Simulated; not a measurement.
# Cs2YCl6Na, r2SCAN: a self-consistent calculation at fixed positions

Program: an electronic-structure code (development build), plane waves with its own PAW datasets. The cell is strained, with displaced atoms. It was generated, and needn't be a real material.

## Input

Lengths are in Å, energies in eV and positions fractional. Keys for the starting density, mixing and convergence are left out.

```yaml
crystal:
  lattice:
    - [-0.021379, 5.525911, 5.47809]
    - [5.271809, 0.127691, 5.32902]
    - [5.321342, 5.426374, 0.078158]
  atoms:
    - { symbol: Cs, position: [0.234845, 0.259843, 0.266218] }
    - { symbol: Cs, position: [0.742166, 0.759616, 0.757171] }
    - { symbol: "Y", position: [0.995877, 0.997182, 0.998994] }
    - { symbol: Cl, position: [0.751006, 0.237844, 0.246798] }
    - { symbol: Cl, position: [0.256556, 0.737909, 0.244296] }
    - { symbol: Cl, position: [0.246045, 0.748912, 0.765445] }
    - { symbol: Cl, position: [0.753787, 0.254862, 0.745343] }
    - { symbol: Cl, position: [0.244129, 0.25243, 0.754524] }
    - { symbol: Cl, position: [0.739753, 0.765288, 0.26396] }
    - { symbol: Na, position: [0.509736, 0.496277, 0.502603] }
kpoints:
  mp_grid: { grid: [3, 3, 3], shift: [0.5, 0.0, 0.0] }
magnetization:
  spin_polarized: false
scf:
  occupations: { method: gaussian, width: 0.0542 }
  lower_state_search: "off"
hamiltonian:
  pseudopotentials: { kind: paw }
  xc: r2scan
basis:
  ecutwfc: 500
```

## Result

- Free energy: -23245.9265 eV per cell, -2324.5926 eV per atom (its zero depends on the PAW datasets)
- Energy extrapolated to zero smearing: -23245.9265 eV per cell
- Valence electrons: 80
- k-points at the start of the run: 14
- Spin: not polarised

Electrons near each atom are the smooth valence density's integral over a sphere (radii in Å: Cs 1.40, Y 1.40, Cl 1.28, Na 1.40). The spheres may overlap, only waves up to 11 Å⁻¹ are summed, and the values aren't ionic charges.

| Atom | Electrons |
|---|---|
| Cs 1 | 6.67 |
| Cs 2 | 6.67 |
| Y 3 | 8.77 |
| Cl 4 | 6.27 |
| Cl 5 | 6.24 |
| Cl 6 | 6.27 |
| Cl 7 | 6.26 |
| Cl 8 | 6.25 |
| Cl 9 | 6.27 |
| Na 10 | 8.31 |

Long-wave Fourier components of the smooth valence density, as the integral over the cell of the density times exp(-iG·r), in electrons:

| h k l | d, Å | Re | Im |
|---|---|---|---|
| 1 0 0 | 6.292 | 0.85 | 0.71 |
| 1 1 1 | 6.258 | 2.91 | 0.79 |
| 0 0 1 | 6.141 | 0.58 | 0.19 |
| 0 1 0 | 6.065 | 0.79 | -0.07 |
| 1 0 1 | 5.409 | 15.3 | -0.76 |
| 1 1 0 | 5.361 | 15.3 | 0.46 |
| 0 1 1 | 5.307 | 15.3 | 1.17 |
| 2 1 1 | 3.890 | 13.2 | 0.17 |
| 1 1 2 | 3.799 | 13.0 | -2.72 |
| 1 0 -1 | 3.797 | 13.0 | -0.99 |
| 1 -1 0 | 3.777 | 12.9 | 2.38 |
| 1 2 1 | 3.746 | 13.0 | 0.17 |
| 0 1 -1 | 3.729 | 12.9 | 1.27 |
| 2 1 2 | 3.292 | 0.00 | 1.32 |

This state isn't known to be the ground state.
